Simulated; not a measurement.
# Ir2Ba2N6, LDA: a self-consistent calculation at fixed positions

Program: an electronic-structure code (development build), plane waves with its own PAW datasets. The cell is a slab in vacuum. It was generated, and needn't be a real material.

## Input

Lengths are in Å, energies in eV and positions fractional. Keys for the starting density, mixing and convergence are left out.

```yaml
crystal:
  lattice:
    - [4.174317, 0.0, 0.0]
    - [-0.053889, -4.138911, 0.0]
    - [0.0, 0.0, 18.573196]
  atoms:
    - { symbol: Ir, position: [0.957809, 0.025374, 0.056682] }
    - { symbol: Ir, position: [0.954966, 0.029063, 0.283205] }
    - { symbol: Ba, position: [0.49258, 0.509332, 0.167764] }
    - { symbol: Ba, position: [0.470808, 0.526274, 0.397205] }
    - { symbol: "N", position: [0.97496, 0.490506, 0.06011] }
    - { symbol: "N", position: [0.977143, 0.48241, 0.284792] }
    - { symbol: "N", position: [0.524903, 0.004106, 0.054983] }
    - { symbol: "N", position: [0.424958, 0.986189, 0.285064] }
    - { symbol: "N", position: [0.992877, 0.990151, 0.166683] }
    - { symbol: "N", position: [0.940123, 0.002008, 0.401634] }
kpoints:
  mp_grid: { grid: [4, 4, 1], shift: [0.0, 0.0, 0.0] }
magnetization:
  spin_polarized: false
scf:
  occupations: { method: fermi_dirac, width: 0.0117 }
  lower_state_search: "off"
hamiltonian:
  pseudopotentials: { kind: paw }
  xc: lda
basis:
  ecutwfc: 420
```

## Result

- Free energy: -37121.8243 eV per cell, -3712.1824 eV per atom (its zero depends on the PAW datasets)
- Energy extrapolated to zero smearing: -37121.8206 eV per cell
- Valence electrons: 84
- k-points at the start of the run: 10
- Spin: not polarised

Electrons near each atom are the smooth valence density's integral over a sphere (radii in Å: Ir 1.40, Ba 1.40, N 1.02). The spheres may overlap, only waves up to 11 Å⁻¹ are summed, and the values aren't ionic charges.

| Atom | Electrons |
|---|---|
| Ir 1 | 16.29 |
| Ir 2 | 16.18 |
| Ba 3 | 7.40 |
| Ba 4 | 7.37 |
| N 5 | 4.66 |
| N 6 | 4.75 |
| N 7 | 4.74 |
| N 8 | 4.69 |
| N 9 | 4.65 |
| N 10 | 4.48 |

Long-wave Fourier components of the smooth valence density, as its integral over the cell times exp(-iG·r), in electrons:

| h k l | d, Å | Re | Im |
|---|---|---|---|
| 0 0 1 | 18.573 | 14.9 | -56.8 |
| 0 0 2 | 9.287 | -6.96 | -4.79 |
| 0 0 3 | 6.191 | 17.5 | -13.1 |
| 0 0 4 | 4.643 | 3.50 | -22.6 |
| 1 0 0 | 4.174 | 21.5 | 7.21 |
| 0 1 0 | 4.139 | 21.9 | -3.23 |
| 1 0 1 | 4.072 | 12.8 | -10.8 |
| 1 0 -1 | 4.072 | 4.94 | 17.3 |
| 0 1 1 | 4.040 | 6.81 | -16.0 |
| 0 1 -1 | 4.040 | 10.9 | 12.0 |
| 1 0 2 | 3.807 | -0.28 | -1.59 |
| 1 0 -2 | 3.807 | -3.19 | 4.88 |
| 0 1 2 | 3.780 | -1.90 | -2.43 |
| 0 1 -2 | 3.780 | -0.27 | 3.01 |

This state isn't known to be the ground state.
